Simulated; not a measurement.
# S8Ga2Sc3Na, PBE: a self-consistent calculation at fixed positions

Program: an electronic-structure code (development build), plane waves with its own PAW datasets. The cell is a known structure type with other elements put in, at an estimated volume. It was generated, and needn't be a real material.

## Input

Lengths are in Å, energies in eV and positions fractional. Keys for the starting density, mixing and convergence are left out.

```yaml
crystal:
  lattice:
    - [7.615378, 0.0, 0.0]
    - [-3.807689, 6.595111, 0.0]
    - [0.0, 0.0, 6.137694]
  atoms:
    - { symbol: S, position: [0.33333, 0.66667, 0.76685] }
    - { symbol: S, position: [0.66667, 0.33333, 0.23315] }
    - { symbol: S, position: [0.65026, 0.82513, 0.23565] }
    - { symbol: S, position: [0.17487, 0.82513, 0.23565] }
    - { symbol: S, position: [0.17487, 0.34974, 0.23565] }
    - { symbol: S, position: [0.82513, 0.65026, 0.76435] }
    - { symbol: S, position: [0.82513, 0.17487, 0.76435] }
    - { symbol: S, position: [0.34974, 0.17487, 0.76435] }
    - { symbol: Ga, position: [0.33333, 0.66667, 0.39265] }
    - { symbol: Ga, position: [0.66667, 0.33333, 0.60735] }
    - { symbol: Sc, position: [0.5, 0.0, 0.0] }
    - { symbol: Sc, position: [0.0, 0.5, 0.0] }
    - { symbol: Sc, position: [0.5, 0.5, 0.0] }
    - { symbol: Na, position: [0.0, 0.0, 0.5] }
kpoints:
  mp_grid: { grid: [3, 3, 3], shift: [0.0, 0.0, 0.5] }
magnetization:
  spin_polarized: false
scf:
  occupations: { method: fermi_dirac }
  lower_state_search: "off"
hamiltonian:
  pseudopotentials: { kind: paw }
  xc: pbe
basis:
  ecutwfc: 420
```

## Result

- Free energy: -22696.6053 eV per cell, -1621.1861 eV per atom (its zero depends on the PAW datasets)
- Energy extrapolated to zero smearing: -22696.6052 eV per cell
- Valence electrons: 116
- k-points at the start of the run: 7
- Spin: not polarised

Electrons near each atom are the smooth valence density's integral over a sphere (radii in Å: S 1.32, Ga 1.40, Sc 1.40, Na 1.40). The spheres may overlap, only waves up to 11 Å⁻¹ are summed, and the values aren't ionic charges.

| Atom | Electrons |
|---|---|
| S 1 | 5.42 |
| S 2 | 5.42 |
| S 3 | 5.39 |
| S 4 | 5.39 |
| S 5 | 5.39 |
| S 6 | 5.39 |
| S 7 | 5.39 |
| S 8 | 5.39 |
| Ga 9 | 12.32 |
| Ga 10 | 12.32 |
| Sc 11 | 9.55 |
| Sc 12 | 9.55 |
| Sc 13 | 9.55 |
| Na 14 | 8.30 |

Long-wave Fourier components of the smooth valence density, as its integral over the cell times exp(-iG·r), in electrons:

| h k l | d, Å | Re | Im |
|---|---|---|---|
| 0 1 0 | 6.595 | -14.8 | 0.00 |
| 1 0 0 | 6.595 | -14.8 | 0.00 |
| 1 -1 0 | 6.595 | -14.8 | 0.00 |
| 0 0 1 | 6.138 | 5.26 | 0.00 |
| 0 1 1 | 4.493 | 4.88 | 0.00 |
| 0 1 -1 | 4.493 | -20.2 | 0.00 |
| 1 0 1 | 4.493 | -20.2 | 0.00 |
| 1 0 -1 | 4.493 | 4.88 | 0.00 |
| 1 -1 1 | 4.493 | 4.88 | 0.00 |
| 1 -1 -1 | 4.493 | -20.2 | 0.00 |
| 1 1 0 | 3.808 | 20.0 | 0.00 |
| 1 -2 0 | 3.808 | 20.0 | 0.00 |
| 2 -1 0 | 3.808 | 20.0 | 0.00 |
| 0 2 0 | 3.298 | 5.36 | 0.00 |

This state isn't known to be the ground state.
